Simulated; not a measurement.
# BrI2NLi6, r2SCAN: a self-consistent calculation at fixed positions

Program: an electronic-structure code (development build), plane waves with its own PAW datasets. The cell is strained, with displaced atoms. It was generated, and needn't be a real material.

## Input

Lengths are in Å, energies in eV and positions fractional. Keys for the starting density, mixing and convergence are left out.

```yaml
crystal:
  lattice:
    - [-0.020796, 4.648798, 4.740813]
    - [4.725101, -0.032422, 4.752439]
    - [4.725752, 4.661076, -0.033074]
  atoms:
    - { symbol: Br, position: [0.012691, 0.998697, 0.986937], spin: 0.1 }
    - { symbol: I, position: [0.761872, 0.741165, 0.756465], spin: 0.1 }
    - { symbol: I, position: [0.26591, 0.241372, 0.248648], spin: 0.1 }
    - { symbol: "N", position: [0.493419, 0.501599, 0.509603], spin: 0.1 }
    - { symbol: Li, position: [0.701058, 0.28768, 0.670919], spin: 0.1 }
    - { symbol: Li, position: [0.668811, 0.307567, 0.340345], spin: 0.1 }
    - { symbol: Li, position: [0.303225, 0.675916, 0.320444], spin: 0.1 }
    - { symbol: Li, position: [0.300604, 0.690484, 0.696701], spin: 0.1 }
    - { symbol: Li, position: [0.665516, 0.691142, 0.319917], spin: 0.1 }
    - { symbol: Li, position: [0.315368, 0.322472, 0.680252], spin: 0.1 }
kpoints:
  mp_grid: { grid: [4, 4, 4], shift: [0.5, 0.5, 0.0] }
magnetization:
  spin_polarized: true
scf:
  occupations: { method: fermi_dirac, width: 0.026 }
hamiltonian:
  pseudopotentials: { kind: paw }
  xc: r2scan
basis:
  ecutwfc: 500
total_charge: -1.0
```

## Result

- Free energy: -19467.0794 eV per cell, -1946.7079 eV per atom (its zero depends on the PAW datasets)
- Energy extrapolated to zero smearing: -19467.0764 eV per cell
- Valence electrons: 65
- k-points at the start of the run: 32
- Spin: collinear, with every site's spin moment under 0.01 μB

Electrons near each atom are the smooth valence density's integral over a sphere (radii in Å: Br 1.40, I 1.40, N 1.02, Li 1.40). The spheres may overlap, only waves up to 11 Å⁻¹ are summed, and the values aren't ionic charges.

| Atom | Electrons |
|---|---|
| Br 1 | 6.13 |
| I 2 | 15.13 |
| I 3 | 15.13 |
| N 4 | 5.14 |
| Li 5 | 3.38 |
| Li 6 | 3.47 |
| Li 7 | 3.29 |
| Li 8 | 3.25 |
| Li 9 | 3.41 |
| Li 10 | 3.53 |

Long-wave Fourier components of the smooth valence density, as its integral over the cell times exp(-iG·r), in electrons:

| h k l | d, Å | Re | Im |
|---|---|---|---|
| 0 0 1 | 5.471 | -5.07 | 0.91 |
| 0 1 0 | 5.471 | -4.78 | -0.04 |
| 1 0 0 | 5.452 | -5.46 | -0.90 |
| 1 1 1 | 5.420 | -5.77 | -0.07 |
| 1 1 0 | 4.763 | -11.2 | 1.55 |
| 0 1 1 | 4.736 | -11.4 | -0.14 |
| 1 0 1 | 4.671 | -11.2 | 2.84 |
| 1 0 -1 | 3.366 | 28.8 | -2.56 |
| 0 1 -1 | 3.351 | 28.4 | 1.87 |
| 1 2 1 | 3.351 | 28.3 | 1.07 |
| 1 -1 0 | 3.333 | 27.6 | -2.71 |
| 2 1 1 | 3.319 | 28.1 | -3.35 |
| 1 1 2 | 3.318 | 28.5 | -1.42 |
| 1 1 -1 | 2.876 | -1.63 | -1.18 |

This state isn't known to be the ground state.
